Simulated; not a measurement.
# Sb2O8Ti2, r2SCAN: a self-consistent calculation at fixed positions

Program: an electronic-structure code (development build), plane waves with its own PAW datasets. The cell is a known structure type with other elements put in, at an estimated volume. It was generated, and needn't be a real material.

## Input

Lengths are in Å, energies in eV and positions fractional. Keys for the starting density, mixing and convergence are left out.

```yaml
crystal:
  lattice:
    - [3.72451016, 3.72099699, 0.0]
    - [3.72451016, -3.72099699, 0.0]
    - [0.0, 0.0, -7.35703993]
  atoms:
    - { symbol: Sb, position: [0.3001, 0.3001, 0.0] }
    - { symbol: Sb, position: [0.6999, 0.6999, 0.5] }
    - { symbol: O, position: [0.5869, 0.2609, 0.0622] }
    - { symbol: O, position: [0.4131, 0.7391, 0.5622] }
    - { symbol: O, position: [0.2609, 0.5869, 0.9378] }
    - { symbol: O, position: [0.7391, 0.4131, 0.4378] }
    - { symbol: Ti, position: [0.2006, 0.7994, 0.75] }
    - { symbol: Ti, position: [0.7994, 0.2006, 0.25] }
    - { symbol: O, position: [0.24, 0.1214, 0.8317] }
    - { symbol: O, position: [0.76, 0.8786, 0.3317] }
    - { symbol: O, position: [0.1214, 0.24, 0.1683] }
    - { symbol: O, position: [0.8786, 0.76, 0.6683] }
kpoints:
  mp_grid: { grid: [4, 4, 3], shift: [0.5, 0.5, 0.5] }
magnetization:
  spin_polarized: false
scf:
  occupations: { method: fermi_dirac }
  lower_state_search: "off"
hamiltonian:
  pseudopotentials: { kind: paw }
  xc: r2scan
basis:
  ecutwfc: 500
```

## Result

- Free energy: -22538.0848 eV per cell, -1878.1737 eV per atom (its zero depends on the PAW datasets)
- Energy extrapolated to zero smearing: -22537.8986 eV per cell
- Valence electrons: 102
- k-points at the start of the run: 12
- Spin: not polarised

Electrons near each atom are the smooth valence density's integral over a sphere (radii in Å: Sb 1.40, O 0.95, Ti 1.40). The spheres may overlap, only waves up to 11 Å⁻¹ are summed, and the values aren't ionic charges.

| Atom | Electrons |
|---|---|
| Sb 1 | 17.92 |
| Sb 2 | 17.92 |
| O 3 | 6.18 |
| O 4 | 6.18 |
| O 5 | 6.18 |
| O 6 | 6.18 |
| Ti 7 | 12.58 |
| Ti 8 | 12.58 |
| O 9 | 6.18 |
| O 10 | 6.18 |
| O 11 | 6.18 |
| O 12 | 6.18 |

Long-wave Fourier components of the smooth valence density, as its integral over the cell times exp(-iG·r), in electrons:

| h k l | d, Å | Re | Im |
|---|---|---|---|
| 1 0 0 | 5.265 | -2.96 | 0.00 |
| 0 1 0 | 5.265 | -2.96 | 0.00 |
| 0 1 1 | 4.281 | -26.0 | -34.2 |
| 0 1 -1 | 4.281 | 26.0 | -34.2 |
| 1 0 1 | 4.281 | 26.0 | -34.2 |
| 1 0 -1 | 4.281 | -26.0 | -34.2 |
| 1 1 0 | 3.724 | -1.06 | 0.00 |
| 1 -1 0 | 3.721 | 12.2 | 0.00 |
| 0 0 2 | 3.679 | 7.36 | 0.00 |
| 1 1 1 | 3.323 | 0.00 | 18.4 |
| 1 1 -1 | 3.323 | 0.00 | 18.4 |
| 1 -1 1 | 3.321 | 13.9 | 0.00 |
| 1 -1 -1 | 3.321 | -13.9 | 0.00 |
| 0 1 2 | 3.015 | -19.8 | 0.10 |

This state isn't known to be the ground state.
